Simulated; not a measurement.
# Cu2O4Ga2, PBE with spin-orbit coupling: a self-consistent calculation at fixed positions

Program: an electronic-structure code (development build), plane waves with its own PAW datasets. The cell matches entry 1531589 of the Crystallography Open Database, at 1.027 times its volume per atom.

## Input

Lengths are in Å, energies in eV and positions fractional. Keys for the starting density, mixing and convergence are left out.

```yaml
crystal:
  lattice:
    - [1.518741, 2.630535, 0.0]
    - [-1.518741, 2.630535, 0.0]
    - [0.0, 0.0, 11.541526]
  atoms:
    - { symbol: Cu, position: [0.3333, 0.3334, 0.25], spin: 1, spin_axis: [0.0, 0.0, 1.0] }
    - { symbol: Cu, position: [0.6666, 0.6667, 0.75], spin: 1, spin_axis: [0.0, 0.0, 1.0] }
    - { symbol: O, position: [0.3333, 0.3334, 0.0882] }
    - { symbol: O, position: [0.6666, 0.6667, 0.5882] }
    - { symbol: O, position: [0.3333, 0.3334, 0.4118] }
    - { symbol: O, position: [0.6667, 0.6667, 0.9118] }
    - { symbol: Ga, position: [0.0, 0.0, 0.0] }
    - { symbol: Ga, position: [0.0, 0.0, 0.5] }
kpoints:
  mp_grid: { grid: [7, 7, 2], shift: [0.0, 0.0, 0.0] }
magnetization:
  noncollinear: true
  spin_orbit: true
scf:
  occupations: { method: fermi_dirac, width: 0.0546 }
hamiltonian:
  pseudopotentials: { kind: paw_fr }
  xc: pbe
basis:
  ecutwfc: 420
```

## Result

- Free energy: -23087.5634 eV per cell, -2885.9454 eV per atom (its zero depends on the PAW datasets)
- Energy extrapolated to zero smearing: -23087.5634 eV per cell
- Valence electrons: 88
- k-points at the start of the run: 98
- Spin: spinor wavefunctions, with every site's spin moment under 0.01 μB

Electrons near each atom are the smooth valence density's integral over a sphere (radii in Å: Cu 1.40, O 0.95, Ga 1.40). The spheres may overlap, only waves up to 11 Å⁻¹ are summed, and the values aren't ionic charges.

| Atom | Electrons |
|---|---|
| Cu 1 | 18.84 |
| Cu 2 | 18.84 |
| O 3 | 5.75 |
| O 4 | 5.75 |
| O 5 | 5.75 |
| O 6 | 5.75 |
| Ga 7 | 12.69 |
| Ga 8 | 12.69 |

Long-wave Fourier components of the smooth valence density, as the integral over the cell of the density times exp(-iG·r), in electrons:

| h k l | d, Å | Re | Im |
|---|---|---|---|
| 0 0 2 | 5.771 | -2.18 | 0.00 |
| 0 0 4 | 2.885 | 35.8 | 0.00 |
| 0 1 0 | 2.631 | -5.01 | 0.01 |
| 1 0 0 | 2.631 | -5.01 | -0.01 |
| 1 1 0 | 2.631 | -5.01 | 0.00 |
| 0 1 1 | 2.565 | -30.5 | 0.01 |
| 0 1 -1 | 2.565 | 30.5 | -0.01 |
| 1 0 1 | 2.565 | -30.5 | -0.01 |
| 1 0 -1 | 2.565 | 30.5 | 0.01 |
| 1 1 1 | 2.565 | 30.5 | 0.00 |
| 1 1 -1 | 2.565 | -30.5 | 0.00 |
| 0 1 2 | 2.394 | 25.4 | 0.00 |
| 0 1 -2 | 2.394 | 25.4 | 0.00 |
| 1 0 2 | 2.394 | 25.4 | 0.01 |

This state isn't known to be the ground state.
